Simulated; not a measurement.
# CsK4, PBE: a self-consistent calculation at fixed positions

Program: an electronic-structure code (development build), plane waves with its own PAW datasets. The system is an isolated atom, molecule or cluster in a periodic box.

## Input

Lengths are in Å, energies in eV and positions fractional. Keys for the starting density, mixing and convergence are left out.

```yaml
crystal:
  lattice:
    - [13.827759, 0.0, 0.0]
    - [0.0, 14.031431, 0.0]
    - [0.0, 0.0, 13.877418]
  atoms:
    - { symbol: Cs, position: [0.552498481, 0.477066131, 0.46185077] }
    - { symbol: K, position: [0.505305548, 0.353932928, 0.703792914] }
    - { symbol: K, position: [0.702729159, 0.707044147, 0.487718852] }
    - { symbol: K, position: [0.680247687, 0.292955853, 0.296207086] }
    - { symbol: K, position: [0.297270841, 0.53432095, 0.360927357] }
kpoints:
  mp_grid: { grid: [1, 1, 1], shift: [0.0, 0.0, 0.0] }
magnetization:
  spin_polarized: false
scf:
  occupations: { method: fermi_dirac }
  lower_state_search: "off"
hamiltonian:
  pseudopotentials: { kind: paw }
  xc: pbe
basis:
  ecutwfc: 420
```

## Result

- Free energy: -11818.3756 eV per cell, -2363.6751 eV per atom (its zero depends on the PAW datasets)
- Energy extrapolated to zero smearing: -11818.1675 eV per cell
- Valence electrons: 45
- k-points at the start of the run: 1
- Spin: not polarised

Electrons near each atom are the smooth valence density's integral over a sphere (radii in Å: Cs 1.40, K 1.40). The spheres may overlap, only waves up to 11 Å⁻¹ are summed, and the values aren't ionic charges.

| Atom | Electrons |
|---|---|
| Cs 1 | 6.67 |
| K 2 | 7.80 |
| K 3 | 7.80 |
| K 4 | 7.80 |
| K 5 | 7.80 |

Long-wave Fourier components of the smooth valence density, as its integral over the cell times exp(-iG·r), in electrons:

| h k l | d, Å | Re | Im |
|---|---|---|---|
| 0 1 0 | 14.031 | -26.6 | -6.20 |
| 0 0 1 | 13.877 | -27.3 | -9.24 |
| 1 0 0 | 13.828 | -25.3 | 10.8 |
| 0 1 1 | 9.867 | 17.4 | 1.77 |
| 0 1 -1 | 9.867 | 16.7 | -9.23 |
| 1 1 0 | 9.849 | 18.2 | 8.97 |
| 1 -1 0 | 9.849 | 14.5 | -7.26 |
| 1 0 1 | 9.795 | 16.7 | -8.15 |
| 1 0 -1 | 9.795 | 12.6 | -6.82 |
| 1 1 1 | 8.032 | -6.63 | -7.87 |
| 1 1 -1 | 8.032 | -6.67 | 5.86 |
| 1 -1 1 | 8.032 | -7.89 | 8.82 |
| 1 -1 -1 | 8.032 | -20.8 | -6.11 |
| 0 2 0 | 7.016 | -1.50 | 6.19 |

This state isn't known to be the ground state.
